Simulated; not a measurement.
# Ge2Pd3S8Na, r2SCAN: a self-consistent calculation at fixed positions

Program: an electronic-structure code (development build), plane waves with its own PAW datasets. The cell is a known structure type with other elements put in, at an estimated volume. It was generated, and needn't be a real material.

## Input

Lengths are in Å, energies in eV and positions fractional. Keys for the starting density, mixing and convergence are left out.

```yaml
crystal:
  lattice:
    - [3.724078, 6.450292, 0.0]
    - [-3.724078, 6.450292, 0.0]
    - [0.0, 0.0, 5.965592]
  atoms:
    - { symbol: Ge, position: [0.66667, 0.66666, 0.39747] }
    - { symbol: Ge, position: [0.33333, 0.33334, 0.60253] }
    - { symbol: Pd, position: [0.5, 0.5, 0.0] }
    - { symbol: Pd, position: [0.0, 0.5, 0.0] }
    - { symbol: Pd, position: [0.5, 0.0, 0.0] }
    - { symbol: S, position: [0.66667, 0.66666, 0.76784] }
    - { symbol: S, position: [0.33333, 0.33334, 0.23216] }
    - { symbol: S, position: [0.3558, 0.8221, 0.23651] }
    - { symbol: S, position: [0.8221, 0.3558, 0.23651] }
    - { symbol: S, position: [0.8221, 0.8221, 0.23651] }
    - { symbol: S, position: [0.1779, 0.1779, 0.76349] }
    - { symbol: S, position: [0.1779, 0.6442, 0.76349] }
    - { symbol: S, position: [0.6442, 0.1779, 0.76349] }
    - { symbol: Na, position: [0.0, 0.0, 0.5] }
kpoints:
  mp_grid: { grid: [3, 3, 3], shift: [0.0, 0.0, 0.5] }
magnetization:
  spin_polarized: false
scf:
  occupations: { method: fermi_dirac, width: 0.0978 }
  lower_state_search: "off"
hamiltonian:
  pseudopotentials: { kind: paw }
  xc: r2scan
basis:
  ecutwfc: 500
```

## Result

- Free energy: -38303.8847 eV per cell, -2735.9918 eV per atom (its zero depends on the PAW datasets)
- Energy extrapolated to zero smearing: -38303.7546 eV per cell
- Valence electrons: 139
- k-points at the start of the run: 7
- Spin: not polarised

Electrons near each atom are the smooth valence density's integral over a sphere (radii in Å: Ge 1.40, Pd 1.40, S 1.32, Na 1.40). The spheres may overlap, only waves up to 11 Å⁻¹ are summed, and the values aren't ionic charges.

| Atom | Electrons |
|---|---|
| Ge 1 | 13.42 |
| Ge 2 | 13.42 |
| Pd 3 | 17.25 |
| Pd 4 | 17.25 |
| Pd 5 | 17.25 |
| S 6 | 5.39 |
| S 7 | 5.39 |
| S 8 | 5.36 |
| S 9 | 5.36 |
| S 10 | 5.36 |
| S 11 | 5.36 |
| S 12 | 5.36 |
| S 13 | 5.36 |
| Na 14 | 8.31 |

Long-wave Fourier components of the smooth valence density, as its integral over the cell times exp(-iG·r), in electrons:

| h k l | d, Å | Re | Im |
|---|---|---|---|
| 1 1 0 | 6.450 | -23.0 | 0.00 |
| 0 1 0 | 6.450 | -23.0 | 0.00 |
| 1 0 0 | 6.450 | -23.0 | 0.00 |
| 0 0 1 | 5.966 | 23.4 | 0.00 |
| 1 1 1 | 4.380 | -26.2 | 0.00 |
| 1 1 -1 | 4.380 | -0.34 | 0.00 |
| 0 1 1 | 4.380 | -0.34 | 0.00 |
| 0 1 -1 | 4.380 | -26.2 | 0.00 |
| 1 0 1 | 4.380 | -0.34 | 0.00 |
| 1 0 -1 | 4.380 | -26.2 | 0.00 |
| 1 2 0 | 3.724 | 15.3 | 0.00 |
| 1 -1 0 | 3.724 | 15.3 | 0.00 |
| 2 1 0 | 3.724 | 15.3 | 0.00 |
| 2 2 0 | 3.225 | 22.0 | 0.00 |

This state isn't known to be the ground state.
